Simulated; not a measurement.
# LaCsNb2O7, r2SCAN: a self-consistent calculation at fixed positions

Program: an electronic-structure code (development build), plane waves with its own PAW datasets. The cell is a slab in vacuum. It was generated, and needn't be a real material.

## Input

Lengths are in Å, energies in eV and positions fractional. Keys for the starting density, mixing and convergence are left out.

```yaml
crystal:
  lattice:
    - [5.453226, 0.0, 0.0]
    - [-2.707863, -11.449285, 0.0]
    - [0.0, 0.0, 14.866074]
  atoms:
    - { symbol: La, position: [0.284627, 0.966441, 0.10265], spin: 0.0 }
    - { symbol: Cs, position: [0.035616, 0.494281, 0.013957], spin: 0.0 }
    - { symbol: Nb, position: [0.877447, 0.157739, 0.138833], spin: 1.0 }
    - { symbol: Nb, position: [0.677451, 0.776907, 0.064227], spin: 1.0 }
    - { symbol: O, position: [0.119786, 0.150878, 0.04127], spin: 0.0 }
    - { symbol: O, position: [0.617204, 0.150593, 0.04168], spin: 0.0 }
    - { symbol: O, position: [0.435589, 0.787034, 0.162945], spin: 0.0 }
    - { symbol: O, position: [0.939218, 0.788397, 0.162458], spin: 0.0 }
    - { symbol: O, position: [0.947118, 0.306087, 0.167305], spin: 0.0 }
    - { symbol: O, position: [0.599355, 0.628384, 0.038325], spin: 0.0 }
    - { symbol: O, position: [0.783582, 0.967617, 0.102265], spin: 0.0 }
kpoints:
  mp_grid: { grid: [4, 2, 1], shift: [0.5, 0.0, 0.0] }
magnetization:
  spin_polarized: true
scf:
  occupations: { method: fermi_dirac }
hamiltonian:
  pseudopotentials: { kind: paw }
  xc: r2scan
basis:
  ecutwfc: 500
```

## Result

- Free energy: -25058.4087 eV per cell, -2278.0372 eV per atom (its zero depends on the PAW datasets)
- Energy extrapolated to zero smearing: -25058.3867 eV per cell
- Valence electrons: 88
- k-points at the start of the run: 4
- Spin: collinear, with every site's spin moment under 0.01 μB

Electrons near each atom are the smooth valence density's integral over a sphere (radii in Å: La 1.40, Cs 1.40, Nb 1.40, O 0.95). The spheres may overlap, only waves up to 11 Å⁻¹ are summed, and the values aren't ionic charges.

| Atom | Electrons |
|---|---|
| La 1 | 8.05 |
| Cs 2 | 6.66 |
| Nb 3 | 11.98 |
| Nb 4 | 11.96 |
| O 5 | 5.55 |
| O 6 | 5.53 |
| O 7 | 5.53 |
| O 8 | 5.52 |
| O 9 | 5.73 |
| O 10 | 5.76 |
| O 11 | 5.62 |

Long-wave Fourier components of the smooth valence density, as the integral over the cell of the density times exp(-iG·r), in electrons:

| h k l | d, Å | Re | Im |
|---|---|---|---|
| 0 0 1 | 14.866 | 67.6 | -45.2 |
| 0 1 0 | 11.449 | 19.5 | 5.33 |
| 0 1 1 | 9.071 | 16.3 | -10.8 |
| 0 1 -1 | 9.071 | 10.7 | 19.4 |
| 0 0 2 | 7.433 | 24.1 | -59.0 |
| 0 1 2 | 6.234 | 4.11 | -19.2 |
| 0 1 -2 | 6.234 | -4.42 | 23.2 |
| 0 2 0 | 5.725 | -13.9 | -7.89 |
| 0 2 1 | 5.342 | -5.42 | 2.68 |
| 0 2 -1 | 5.342 | -8.14 | -22.5 |
| 1 0 0 | 5.307 | 8.93 | 18.0 |
| 1 -1 0 | 5.303 | 1.63 | 21.0 |
| 1 0 1 | 4.998 | 13.9 | 6.49 |
| 1 0 -1 | 4.998 | -5.87 | 21.4 |

This state isn't known to be the ground state.
